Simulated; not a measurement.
# N2Mo2, r2SCAN: a self-consistent calculation at fixed positions

Program: an electronic-structure code (development build), plane waves with its own PAW datasets. The cell is a known structure type with other elements put in, at an estimated volume. It was generated, and needn't be a real material.

## Input

Lengths are in Å, energies in eV and positions fractional. Keys for the starting density, mixing and convergence are left out.

```yaml
crystal:
  lattice:
    - [2.954862, 0.0, 0.0]
    - [-1.477431, 2.558988, 0.0]
    - [0.0, 0.0, 5.515344]
  atoms:
    - { symbol: "N", position: [0.0, 0.0, 0.0] }
    - { symbol: "N", position: [0.0, 0.0, 0.5] }
    - { symbol: Mo, position: [0.3333, 0.6667, 0.25] }
    - { symbol: Mo, position: [0.6666, 0.3333, 0.75] }
kpoints:
  mp_grid: { grid: [7, 7, 3], shift: [0.0, 0.0, 0.0] }
magnetization:
  spin_polarized: false
scf:
  occupations: { method: cold, width: 0.0896 }
  lower_state_search: "off"
hamiltonian:
  pseudopotentials: { kind: paw }
  xc: r2scan
basis:
  ecutwfc: 500
```

## Result

- Free energy: -10705.6482 eV per cell, -2676.4121 eV per atom (its zero depends on the PAW datasets)
- Energy extrapolated to zero smearing: -10705.6492 eV per cell
- Valence electrons: 38
- k-points at the start of the run: 32
- Spin: not polarised

Electrons near each atom are the smooth valence density's integral over a sphere (radii in Å: N 1.02, Mo 1.40). The spheres may overlap, only waves up to 11 Å⁻¹ are summed, and the values aren't ionic charges.

| Atom | Electrons |
|---|---|
| N 1 | 5.04 |
| N 2 | 5.04 |
| Mo 3 | 12.95 |
| Mo 4 | 12.95 |

Long-wave Fourier components of the smooth valence density, as its integral over the cell times exp(-iG·r), in electrons:

| h k l | d, Å | Re | Im |
|---|---|---|---|
| 0 0 2 | 2.758 | -7.95 | 0.00 |
| 0 1 0 | 2.559 | -0.53 | 0.00 |
| 1 0 0 | 2.559 | -0.54 | 0.00 |
| 1 -1 0 | 2.559 | -0.54 | 0.00 |
| 0 1 1 | 2.321 | 9.59 | 0.00 |
| 0 1 -1 | 2.321 | -9.59 | 0.00 |
| 1 0 1 | 2.321 | -9.59 | 0.00 |
| 1 0 -1 | 2.321 | 9.59 | 0.00 |
| 1 -1 1 | 2.321 | 9.59 | 0.00 |
| 1 -1 -1 | 2.321 | -9.59 | 0.00 |
| 0 1 2 | 1.876 | 7.55 | 0.00 |
| 0 1 -2 | 1.876 | 7.55 | 0.00 |
| 1 0 2 | 1.876 | 7.55 | 0.00 |
| 1 0 -2 | 1.876 | 7.55 | 0.00 |

This state isn't known to be the ground state.
